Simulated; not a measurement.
# NiSnF6, r2SCAN with spin-orbit coupling: a self-consistent calculation at fixed positions

Program: an electronic-structure code (development build), plane waves with its own PAW datasets. The cell is strained, with displaced atoms. It was generated, and needn't be a real material.

## Input

Lengths are in Å, energies in eV and positions fractional. Keys for the starting density, mixing and convergence are left out.

```yaml
crystal:
  lattice:
    - [2.631018, 4.54216, -0.002122]
    - [-2.61891, 4.535169, -0.001402]
    - [-2.623587, 1.507578, 4.682295]
  atoms:
    - { symbol: Ni, position: [0.500391, 0.002524, 0.509918] }
    - { symbol: Sn, position: [0.008286, 0.991637, 0.998545] }
    - { symbol: F, position: [0.453988, 0.520086, 0.288527] }
    - { symbol: F, position: [0.054719, 0.154579, 0.256351] }
    - { symbol: F, position: [0.830521, 0.736754, 0.237913] }
    - { symbol: F, position: [0.556684, 0.476806, 0.72467] }
    - { symbol: F, position: [0.006633, 0.817918, 0.751816] }
    - { symbol: F, position: [0.167858, 0.249117, 0.751981] }
kpoints:
  mp_grid: { grid: [4, 5, 4], shift: [0.0, 0.5, 0.0] }
magnetization:
  noncollinear: true
  spin_orbit: true
scf:
  occupations: { method: gaussian, width: 0.1573 }
hamiltonian:
  pseudopotentials: { kind: paw_fr }
  xc: r2scan
basis:
  ecutwfc: 500
```

## Result

- Free energy: -16728.0678 eV per cell, -2091.0085 eV per atom (its zero depends on the PAW datasets)
- Energy extrapolated to zero smearing: -16727.9853 eV per cell
- Valence electrons: 74
- k-points at the start of the run: 42
- Spin: spinor wavefunctions, with every site's spin moment under 0.01 μB

Electrons near each atom are the smooth valence density's integral over a sphere (radii in Å: Ni 1.38, Sn 1.40, F 0.96). The spheres may overlap, only waves up to 11 Å⁻¹ are summed, and the values aren't ionic charges.

| Atom | Electrons |
|---|---|
| Ni 1 | 16.50 |
| Sn 2 | 12.48 |
| F 3 | 6.65 |
| F 4 | 6.68 |
| F 5 | 6.69 |
| F 6 | 6.65 |
| F 7 | 6.70 |
| F 8 | 6.72 |

Long-wave Fourier components of the smooth valence density, as the integral over the cell of the density times exp(-iG·r), in electrons:

| h k l | d, Å | Re | Im |
|---|---|---|---|
| 0 0 1 | 4.683 | -7.16 | 1.17 |
| 1 0 0 | 4.328 | 1.34 | -2.45 |
| 1 1 0 | 4.320 | 0.49 | -1.04 |
| 0 1 1 | 4.319 | 0.55 | 1.95 |
| 1 0 -1 | 3.820 | 21.3 | 0.34 |
| 0 1 0 | 3.813 | 17.3 | 0.63 |
| 1 1 1 | 3.811 | 17.4 | 0.86 |
| 1 0 1 | 2.779 | 26.8 | -0.33 |
| 1 1 -1 | 2.779 | 20.9 | -0.44 |
| 0 1 2 | 2.777 | 25.7 | -1.96 |
| 1 -1 -1 | 2.625 | 11.4 | 1.73 |
| 2 1 0 | 2.625 | 4.55 | -1.20 |
| 1 2 1 | 2.619 | 4.16 | -1.65 |
| 1 0 -2 | 2.391 | -12.9 | 0.07 |

A later search on this cell and these settings reached a lower state, so the state above isn't the ground state.
